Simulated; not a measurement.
# Mg3Sb3Ga3, r2SCAN: a self-consistent calculation at fixed positions

Program: an electronic-structure code (development build), plane waves with its own PAW datasets. The cell is a known structure type with other elements put in, at an estimated volume. It was generated, and needn't be a real material.

## Input

Lengths are in Å, energies in eV and positions fractional. Keys for the starting density, mixing and convergence are left out.

```yaml
crystal:
  lattice:
    - [3.628148, 6.284135, 0.0]
    - [-3.628148, 6.284135, 0.0]
    - [0.0, 0.0, 4.422453]
  atoms:
    - { symbol: Mg, position: [0.2433, 0.7567, 0.5] }
    - { symbol: Mg, position: [0.7567, 0.0, 0.5] }
    - { symbol: Mg, position: [0.0, 0.2433, 0.5] }
    - { symbol: Sb, position: [0.57157, 0.42843, 0.0] }
    - { symbol: Sb, position: [0.42843, 0.0, 0.0] }
    - { symbol: Sb, position: [0.0, 0.57157, 0.0] }
    - { symbol: Ga, position: [0.6667, 0.6666, 0.5] }
    - { symbol: Ga, position: [0.3333, 0.3334, 0.5] }
    - { symbol: Ga, position: [0.0, 0.0, 0.0] }
kpoints:
  mp_grid: { grid: [3, 3, 4], shift: [0.0, 0.0, 0.5] }
magnetization:
  spin_polarized: false
scf:
  occupations: { method: fermi_dirac }
  lower_state_search: "off"
hamiltonian:
  pseudopotentials: { kind: paw }
  xc: r2scan
basis:
  ecutwfc: 500
```

## Result

- Free energy: -36647.0570 eV per cell, -4071.8952 eV per atom (its zero depends on the PAW datasets)
- Energy extrapolated to zero smearing: -36646.9978 eV per cell
- Valence electrons: 114
- k-points at the start of the run: 8
- Spin: not polarised

Electrons near each atom are the smooth valence density's integral over a sphere (radii in Å: Mg 1.40, Sb 1.40, Ga 1.40). The spheres may overlap, only waves up to 11 Å⁻¹ are summed, and the values aren't ionic charges.

| Atom | Electrons |
|---|---|
| Mg 1 | 8.86 |
| Mg 2 | 8.86 |
| Mg 3 | 8.86 |
| Sb 4 | 12.98 |
| Sb 5 | 12.98 |
| Sb 6 | 12.98 |
| Ga 7 | 11.94 |
| Ga 8 | 11.94 |
| Ga 9 | 12.01 |

Long-wave Fourier components of the smooth valence density, as its integral over the cell times exp(-iG·r), in electrons:

| h k l | d, Å | Re | Im |
|---|---|---|---|
| 0 1 0 | 6.284 | -0.69 | 0.00 |
| 1 0 0 | 6.284 | -0.68 | 0.00 |
| 1 1 0 | 6.284 | -0.68 | 0.00 |
| 0 0 1 | 4.423 | -1.11 | 0.00 |
| 1 2 0 | 3.628 | 11.0 | -2.25 |
| 1 -1 0 | 3.628 | 11.0 | -2.25 |
| 2 1 0 | 3.628 | 11.0 | 2.25 |
| 0 1 1 | 3.617 | 3.55 | 0.00 |
| 0 1 -1 | 3.617 | 3.55 | 0.00 |
| 1 0 1 | 3.617 | 3.53 | 0.00 |
| 1 0 -1 | 3.617 | 3.53 | 0.00 |
| 1 1 1 | 3.617 | 3.53 | 0.00 |
| 1 1 -1 | 3.617 | 3.53 | 0.00 |
| 0 2 0 | 3.142 | 13.6 | 0.00 |

This state isn't known to be the ground state.
